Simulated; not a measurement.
# O8As4Rb4, PBE: a self-consistent calculation at fixed positions

Program: an electronic-structure code (development build), plane waves with its own PAW datasets. The cell is a slab in vacuum. It was generated, and needn't be a real material.

## Input

Lengths are in Å, energies in eV and positions fractional. Keys for the starting density, mixing and convergence are left out.

```yaml
crystal:
  lattice:
    - [7.468099, 0.0, 0.0]
    - [-0.074271, -7.043447, 0.0]
    - [0.0, 0.0, 21.08452538]
  atoms:
    - { symbol: O, position: [0.044017, 0.297105, 0.40815767] }
    - { symbol: O, position: [0.972948, 0.73045, 0.53352516] }
    - { symbol: O, position: [0.469831, 0.251757, 0.53584673] }
    - { symbol: O, position: [0.539848, 0.738742, 0.40313926] }
    - { symbol: As, position: [0.852909, 0.159201, 0.40458706] }
    - { symbol: As, position: [0.144785, 0.864214, 0.53408587] }
    - { symbol: As, position: [0.641626, 0.150975, 0.53367248] }
    - { symbol: As, position: [0.362616, 0.864873, 0.40949371] }
    - { symbol: Rb, position: [0.394978, 0.382643, 0.4064038] }
    - { symbol: Rb, position: [0.61088, 0.645316, 0.53596865] }
    - { symbol: Rb, position: [0.110714, 0.370582, 0.5349609] }
    - { symbol: Rb, position: [0.899196, 0.63233, 0.40318435] }
    - { symbol: O, position: [0.765701, 0.259643, 0.59686074] }
    - { symbol: O, position: [0.251456, 0.729833, 0.46498449] }
    - { symbol: O, position: [0.243326, 0.719941, 0.59294787] }
    - { symbol: O, position: [0.739676, 0.273799, 0.47248893] }
kpoints:
  mp_grid: { grid: [3, 3, 1], shift: [0.0, 0.5, 0.0] }
magnetization:
  spin_polarized: false
scf:
  occupations: { method: gaussian, width: 0.0612 }
  lower_state_search: "off"
hamiltonian:
  pseudopotentials: { kind: paw }
  xc: pbe
efield:
  axis: 3
  dipole_correction: true
  amplitude: -0.044
basis:
  ecutwfc: 420
```

## Result

- Free energy: -37028.6538 eV per cell, -2314.2909 eV per atom (its zero depends on the PAW datasets)
- Energy extrapolated to zero smearing: -37028.6374 eV per cell
- Valence electrons: 144
- k-points at the start of the run: 5
- Spin: not polarised

Electrons near each atom are the smooth valence density's integral over a sphere (radii in Å: O 0.95, As 1.40, Rb 1.40). The spheres may overlap, only waves up to 11 Å⁻¹ are summed, and the values aren't ionic charges.

| Atom | Electrons |
|---|---|
| O 1 | 5.70 |
| O 2 | 5.86 |
| O 3 | 6.07 |
| O 4 | 5.81 |
| As 5 | 14.72 |
| As 6 | 15.77 |
| As 7 | 16.77 |
| As 8 | 15.51 |
| Rb 9 | 7.49 |
| Rb 10 | 7.47 |
| Rb 11 | 7.50 |
| Rb 12 | 7.50 |
| O 13 | 5.55 |
| O 14 | 5.80 |
| O 15 | 5.57 |
| O 16 | 5.82 |

Long-wave Fourier components of the smooth valence density, as its integral over the cell times exp(-iG·r), in electrons:

| h k l | d, Å | Re | Im |
|---|---|---|---|
| 0 0 1 | 21.084 | -129 | -15.5 |
| 0 0 2 | 10.542 | 88.8 | 22.1 |
| 1 0 0 | 7.468 | -0.27 | -0.06 |
| 0 1 0 | 7.043 | 7.03 | -1.04 |
| 1 0 1 | 7.039 | 0.65 | 0.95 |
| 1 0 -1 | 7.039 | 0.15 | -0.15 |
| 0 0 3 | 7.028 | -39.2 | -15.3 |
| 0 1 1 | 6.681 | -6.49 | -0.37 |
| 0 1 -1 | 6.681 | -6.85 | 2.06 |
| 1 0 2 | 6.094 | -0.86 | -2.11 |
| 1 0 -2 | 6.094 | -0.54 | -0.11 |
| 0 1 2 | 5.857 | 5.27 | 1.27 |
| 0 1 -2 | 5.857 | 5.94 | -2.06 |
| 0 0 4 | 5.271 | -3.46 | -2.68 |

This state isn't known to be the ground state.
